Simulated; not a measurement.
# YbPt3, PBE: a self-consistent calculation at fixed positions

Program: an electronic-structure code (development build), plane waves with its own PAW datasets. The cell is strained, with displaced atoms. It was generated, and needn't be a real material.

## Input

Lengths are in Å, energies in eV and positions fractional. Keys for the starting density, mixing and convergence are left out.

```yaml
crystal:
  lattice:
    - [4.152795, -0.033927, 0.017348]
    - [-0.033927, 4.075221, 0.044888]
    - [0.017348, 0.044888, 4.032327]
  atoms:
    - { symbol: Yb, position: [0.040127, 0.009517, 0.917979] }
    - { symbol: Pt, position: [0.00184, 0.471695, 0.473362] }
    - { symbol: Pt, position: [0.47004, 0.981321, 0.489818] }
    - { symbol: Pt, position: [0.493864, 0.449527, 0.005436] }
  symmetry: { detect: false, time_reversal: true }
kpoints:
  mp_grid: { grid: [4, 5, 5], shift: [0.0, 0.5, 0.0] }
magnetization:
  spin_polarized: true
scf:
  occupations: { method: fermi_dirac }
  lower_state_search: "off"
hamiltonian:
  pseudopotentials: { kind: paw }
  xc: pbe
basis:
  ecutwfc: 420
```

## Result

- Free energy: -51366.0467 eV per cell, -12841.5117 eV per atom (its zero depends on the PAW datasets)
- Energy extrapolated to zero smearing: -51365.9109 eV per cell
- Valence electrons: 78
- k-points at the start of the run: 51
- Spin: collinear
- Total spin moment of the cell: about -0.6 μB

Electrons near each atom are the smooth valence density's integral over a sphere (radii in Å: Yb 1.40, Pt 1.40). The spheres may overlap, only waves up to 11 Å⁻¹ are summed, and the values aren't ionic charges. The spin moments are the program's own, from other spheres that don't overlap.

| Atom | Electrons | Spin moment, μB |
|---|---|---|
| Yb 1 | 22.50 | -0.47 |
| Pt 2 | 17.05 | -0.03 |
| Pt 3 | 17.08 | -0.03 |
| Pt 4 | 17.04 | -0.02 |

Long-wave Fourier components of the smooth valence density, as the integral over the cell of the density times exp(-iG·r), in electrons:

| h k l | d, Å | Re | Im |
|---|---|---|---|
| 1 0 0 | 4.152 | 5.21 | -8.08 |
| 0 1 0 | 4.074 | 6.32 | -6.21 |
| 0 0 1 | 4.032 | 3.29 | 5.86 |
| 1 -1 0 | 2.933 | 5.05 | -4.78 |
| 1 0 1 | 2.905 | 4.79 | 5.13 |
| 0 1 1 | 2.898 | 3.89 | 5.79 |
| 1 1 0 | 2.884 | 4.73 | -6.19 |
| 1 0 -1 | 2.880 | 1.15 | -8.73 |
| 0 1 -1 | 2.834 | 3.64 | -12.6 |
| 1 -1 -1 | 2.383 | 34.8 | -13.9 |
| 1 1 1 | 2.370 | 37.0 | 11.1 |
| 1 -1 1 | 2.361 | 37.3 | 2.77 |
| 1 1 -1 | 2.322 | 32.5 | -4.98 |
| 2 0 0 | 2.076 | 30.6 | -3.04 |

This state isn't known to be the ground state.
